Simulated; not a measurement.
# Sc2P2O8, r2SCAN: a self-consistent calculation at fixed positions

Program: an electronic-structure code (development build), plane waves with its own PAW datasets. The cell matches entry 9001949 of the Crystallography Open Database, at 0.967 times its volume per atom.

## Input

Lengths are in Å, energies in eV and positions fractional. Keys for the starting density, mixing and convergence are left out.

```yaml
crystal:
  lattice:
    - [-3.25832067, 3.25832067, 2.87112002]
    - [3.25832067, -3.25832067, 2.87112002]
    - [3.25832067, 3.25832067, -2.87112002]
  atoms:
    - { symbol: Sc, position: [0.875, 0.125, 0.75] }
    - { symbol: Sc, position: [0.125, 0.875, 0.25] }
    - { symbol: P, position: [0.625, 0.375, 0.25] }
    - { symbol: P, position: [0.375, 0.625, 0.75] }
    - { symbol: O, position: [0.2767, 0.2067, 0.07] }
    - { symbol: O, position: [0.2067, 0.6367, 0.93] }
    - { symbol: O, position: [0.6367, 0.2067, 0.43] }
    - { symbol: O, position: [0.2067, 0.2767, 0.57] }
    - { symbol: O, position: [0.7233, 0.7933, 0.93] }
    - { symbol: O, position: [0.7933, 0.7233, 0.43] }
    - { symbol: O, position: [0.3633, 0.7933, 0.57] }
    - { symbol: O, position: [0.7933, 0.3633, 0.07] }
kpoints:
  mp_grid: { grid: [4, 4, 4], shift: [0.5, 0.5, 0.5] }
magnetization:
  spin_polarized: false
scf:
  occupations: { method: fermi_dirac }
  lower_state_search: "off"
hamiltonian:
  pseudopotentials: { kind: paw }
  xc: r2scan
basis:
  ecutwfc: 500
```

## Result

- Free energy: -10365.2835 eV per cell, -863.7736 eV per atom (its zero depends on the PAW datasets)
- Energy extrapolated to zero smearing: -10365.2835 eV per cell
- Valence electrons: 80
- k-points at the start of the run: 11
- Spin: not polarised

Electrons near each atom are the smooth valence density's integral over a sphere (radii in Å: Sc 1.40, P 1.39, O 0.95). The spheres may overlap, only waves up to 11 Å⁻¹ are summed, and the values aren't ionic charges.

| Atom | Electrons |
|---|---|
| Sc 1 | 9.81 |
| Sc 2 | 9.81 |
| P 3 | 10.23 |
| P 4 | 10.23 |
| O 5 | 6.00 |
| O 6 | 6.00 |
| O 7 | 6.00 |
| O 8 | 6.00 |
| O 9 | 6.00 |
| O 10 | 6.00 |
| O 11 | 6.00 |
| O 12 | 6.00 |

Long-wave Fourier components of the smooth valence density, as its integral over the cell times exp(-iG·r), in electrons:

| h k l | d, Å | Re | Im |
|---|---|---|---|
| 0 1 0 | 4.308 | 4.38 | 0.00 |
| 0 1 -1 | 4.308 | -4.38 | 0.00 |
| 1 0 0 | 4.308 | 4.38 | 0.00 |
| 1 0 -1 | 4.308 | 4.38 | 0.00 |
| 1 -1 -1 | 3.258 | 23.6 | 0.00 |
| 1 -1 1 | 3.258 | -23.6 | 0.00 |
| 0 1 1 | 2.599 | -3.24 | 0.00 |
| 1 -2 0 | 2.599 | 3.24 | 0.00 |
| 1 -2 1 | 2.599 | 3.24 | 0.00 |
| 2 -1 0 | 2.599 | 3.24 | 0.00 |
| 2 -1 -1 | 2.599 | -3.24 | 0.00 |
| 0 1 -2 | 2.599 | 3.24 | 0.00 |
| 1 0 1 | 2.599 | 3.24 | 0.00 |
| 1 0 -2 | 2.599 | 3.24 | 0.00 |

This state isn't known to be the ground state.
